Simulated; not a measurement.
# LaBi2Sr2, a composed functional: a self-consistent calculation at fixed positions

Program: an electronic-structure code (development build), plane waves with its own PAW datasets. The cell is a known structure type with other elements put in, at an estimated volume. It was generated, and needn't be a real material.

## Input

Lengths are in Å, energies in eV and positions fractional. Keys for the starting density, mixing and convergence are left out.

```yaml
crystal:
  lattice:
    - [5.119571, 0.0, 0.0]
    - [-2.559786, 4.433682, 0.0]
    - [0.0, 0.0, 8.407981]
  atoms:
    - { symbol: La, position: [0.0, 0.0, 0.0] }
    - { symbol: Bi, position: [0.6667, 0.3333, 0.24992] }
    - { symbol: Bi, position: [0.3333, 0.6667, 0.75008] }
    - { symbol: Sr, position: [0.6667, 0.3333, 0.6276] }
    - { symbol: Sr, position: [0.3333, 0.6667, 0.3724] }
kpoints:
  mp_grid: { grid: [3, 3, 1], shift: [0, 0, 0] }
magnetization:
  spin_polarized: false
scf:
  occupations: { method: cold, width: 0.01 }
hamiltonian:
  pseudopotentials: { kind: paw }
  xc:
    exchange: pbe
    correlation: pbe
    exx: { coeff: 0.464, omega: 0.289 }
basis:
  ecutwfc: 420
```

## Result

The hybrid ran on the mesh above. Its free energy and density were then corrected to a 4×4×2 mesh, by adding the change that a PBE run showed between the two meshes.

- Free energy: -38167.8186 eV per cell, -7633.5637 eV per atom (its zero depends on the PAW datasets)
- Valence electrons: 61
- k-points at the start of the run: 4
- Spin: not polarised

Electrons near each atom are the smooth valence density's integral over a sphere (radii in Å: La 1.40, Bi 1.40, Sr 1.40). The spheres may overlap, only waves up to 11 Å⁻¹ are summed, and the values aren't ionic charges.

| Atom | Electrons |
|---|---|
| La 1 | 7.98 |
| Bi 2 | 13.09 |
| Bi 3 | 13.09 |
| Sr 4 | 8.10 |
| Sr 5 | 8.10 |

Long-wave Fourier components of the smooth valence density, as its integral over the cell times exp(-iG·r), in electrons:

| h k l | d, Å | Re | Im |
|---|---|---|---|
| 0 0 1 | 8.408 | -2.79 | 0.00 |
| 0 1 0 | 4.434 | -11.2 | 0.00 |
| 1 0 0 | 4.434 | -11.2 | 0.00 |
| 1 -1 0 | 4.434 | -11.2 | 0.00 |
| 0 0 2 | 4.204 | -15.9 | 0.00 |
| 0 1 1 | 3.922 | -0.42 | 0.00 |
| 0 1 -1 | 3.922 | 20.0 | 0.00 |
| 1 0 1 | 3.922 | 20.0 | 0.00 |
| 1 0 -1 | 3.922 | -0.42 | 0.00 |
| 1 -1 1 | 3.922 | -0.42 | 0.00 |
| 1 -1 -1 | 3.922 | 20.0 | 0.00 |
| 0 1 2 | 3.051 | 4.08 | 0.00 |
| 0 1 -2 | 3.051 | 20.2 | 0.00 |
| 1 0 2 | 3.051 | 20.2 | 0.00 |

This state isn't known to be the ground state.
